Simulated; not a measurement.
# Bi4Pt6S4, PBE: a self-consistent calculation at fixed positions

Program: an electronic-structure code (development build), plane waves with its own PAW datasets. The cell is strained, with displaced atoms. It was generated, and needn't be a real material.

## Input

Lengths are in Å, energies in eV and positions fractional. Keys for the starting density, mixing and convergence are left out.

```yaml
crystal:
  lattice:
    - [-3.958605, 3.974982, 4.014185]
    - [4.026675, -4.111793, 4.219067]
    - [4.025427, 4.178615, -4.150997]
  atoms:
    - { symbol: Bi, position: [0.509975, 0.001944, 0.485832] }
    - { symbol: Bi, position: [0.99135, 0.020663, 0.009286] }
    - { symbol: Bi, position: [0.002583, 0.496414, 0.494287] }
    - { symbol: Bi, position: [0.506174, 0.512604, 0.997437] }
    - { symbol: Pt, position: [0.216598, 0.518029, 0.249208] }
    - { symbol: Pt, position: [0.732718, 0.958845, 0.216136] }
    - { symbol: Pt, position: [0.274191, 0.241805, 0.527767] }
    - { symbol: Pt, position: [0.216236, 0.750308, 0.956558] }
    - { symbol: Pt, position: [0.542112, 0.277901, 0.242026] }
    - { symbol: Pt, position: [0.956069, 0.20529, 0.738455] }
    - { symbol: S, position: [0.916288, 0.470876, 0.976251] }
    - { symbol: S, position: [0.985073, 0.931483, 0.486727] }
    - { symbol: S, position: [0.562819, 0.547593, 0.551591] }
    - { symbol: S, position: [0.488776, 0.997462, 0.937894] }
kpoints:
  mp_grid: { grid: [3, 3, 3], shift: [0.0, 0.0, 0.0] }
magnetization:
  spin_polarized: false
scf:
  occupations: { method: tetrahedron }
  lower_state_search: "off"
hamiltonian:
  pseudopotentials: { kind: paw }
  xc: pbe
basis:
  ecutwfc: 420
```

## Result

- Free energy: -128334.1682 eV per cell, -9166.7263 eV per atom (its zero depends on the PAW datasets)
- Valence electrons: 192
- k-points at the start of the run: 14
- Spin: not polarised

Electrons near each atom are the smooth valence density's integral over a sphere (radii in Å: Bi 1.40, Pt 1.40, S 1.32). The spheres may overlap, only waves up to 11 Å⁻¹ are summed, and the values aren't ionic charges.

| Atom | Electrons |
|---|---|
| Bi 1 | 12.94 |
| Bi 2 | 12.88 |
| Bi 3 | 12.93 |
| Bi 4 | 12.89 |
| Pt 5 | 17.28 |
| Pt 6 | 17.41 |
| Pt 7 | 17.22 |
| Pt 8 | 17.23 |
| Pt 9 | 17.40 |
| Pt 10 | 17.48 |
| S 11 | 5.83 |
| S 12 | 5.75 |
| S 13 | 5.53 |
| S 14 | 5.86 |

Long-wave Fourier components of the smooth valence density, as its integral over the cell times exp(-iG·r), in electrons:

| h k l | d, Å | Re | Im |
|---|---|---|---|
| 0 1 -1 | 5.890 | -1.81 | 21.5 |
| 0 1 0 | 5.804 | 1.78 | -22.9 |
| 0 0 1 | 5.776 | 2.54 | -22.2 |
| 1 0 -1 | 5.706 | -3.45 | -21.4 |
| 1 0 0 | 5.696 | 2.14 | -15.9 |
| 1 -1 0 | 5.679 | -4.06 | 23.5 |
| 1 1 -1 | 4.114 | 3.22 | -7.77 |
| 1 -1 1 | 4.075 | 1.72 | 4.80 |
| 1 -1 -1 | 4.025 | 0.43 | 0.51 |
| 0 2 -1 | 3.390 | -10.8 | 25.2 |
| 0 1 -2 | 3.373 | 11.8 | 20.7 |
| 1 1 -2 | 3.370 | -9.98 | -26.6 |
| 1 -2 1 | 3.353 | -10.0 | -28.3 |
| 1 1 0 | 3.333 | 5.34 | 23.5 |

This state isn't known to be the ground state.
